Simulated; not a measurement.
# MoZnSr2Ga6, PBE with spin-orbit coupling: a self-consistent calculation at fixed positions

Program: an electronic-structure code (development build), plane waves with its own PAW datasets. The cell is a known structure type with other elements put in, at an estimated volume. It was generated, and needn't be a real material.

## Input

Lengths are in Å, energies in eV and positions fractional. Keys for the starting density, mixing and convergence are left out.

```yaml
crystal:
  lattice:
    - [0.0, 4.53461, 4.53461]
    - [4.53461, 0.0, 4.53461]
    - [4.53461, 4.53461, 0.0]
  atoms:
    - { symbol: Mo, position: [0.0, 0.0, 0.0] }
    - { symbol: Zn, position: [0.5, 0.5, 0.5] }
    - { symbol: Sr, position: [0.25, 0.25, 0.25] }
    - { symbol: Sr, position: [0.75, 0.75, 0.75] }
    - { symbol: Ga, position: [0.75, 0.25, 0.25] }
    - { symbol: Ga, position: [0.25, 0.75, 0.25] }
    - { symbol: Ga, position: [0.25, 0.75, 0.75] }
    - { symbol: Ga, position: [0.75, 0.25, 0.75] }
    - { symbol: Ga, position: [0.25, 0.25, 0.75] }
    - { symbol: Ga, position: [0.75, 0.75, 0.25] }
kpoints:
  mp_grid: { grid: [4, 4, 4], shift: [0.0, 0.0, 0.0] }
magnetization:
  noncollinear: true
  spin_orbit: true
scf:
  occupations: { method: fermi_dirac }
hamiltonian:
  pseudopotentials: { kind: paw_fr }
  xc: pbe
basis:
  ecutwfc: 420
```

## Result

- Free energy: -38062.3497 eV per cell, -3806.2350 eV per atom (its zero depends on the PAW datasets)
- Energy extrapolated to zero smearing: -38062.2733 eV per cell
- Valence electrons: 124
- k-points at the start of the run: 8
- Spin: spinor wavefunctions, with every site's spin moment under 0.01 μB

Electrons near each atom are the smooth valence density's integral over a sphere (radii in Å: Mo 1.40, Zn 1.40, Sr 1.40, Ga 1.40). The spheres may overlap, only waves up to 11 Å⁻¹ are summed, and the values aren't ionic charges.

| Atom | Electrons |
|---|---|
| Mo 1 | 13.46 |
| Zn 2 | 12.21 |
| Sr 3 | 8.20 |
| Sr 4 | 8.20 |
| Ga 5 | 12.38 |
| Ga 6 | 12.38 |
| Ga 7 | 12.38 |
| Ga 8 | 12.38 |
| Ga 9 | 12.38 |
| Ga 10 | 12.38 |

Long-wave Fourier components of the smooth valence density, as its integral over the cell times exp(-iG·r), in electrons:

| h k l | d, Å | Re | Im |
|---|---|---|---|
| 0 0 1 | 5.236 | 0.98 | 0.00 |
| 0 1 0 | 5.236 | 0.98 | 0.00 |
| 1 0 0 | 5.236 | 0.98 | 0.00 |
| 1 1 1 | 5.236 | 0.98 | 0.00 |
| 0 1 1 | 4.535 | 29.0 | 0.00 |
| 1 0 1 | 4.535 | 29.0 | 0.00 |
| 1 1 0 | 4.535 | 29.0 | 0.00 |
| 1 2 1 | 3.207 | 8.25 | 0.00 |
| 2 1 1 | 3.207 | 8.25 | 0.00 |
| 0 1 -1 | 3.207 | 8.25 | 0.00 |
| 1 0 -1 | 3.207 | 8.25 | 0.00 |
| 1 1 2 | 3.207 | 8.25 | 0.00 |
| 1 -1 0 | 3.207 | 8.25 | 0.00 |
| 0 1 2 | 2.735 | -1.04 | 0.00 |

This state isn't known to be the ground state.
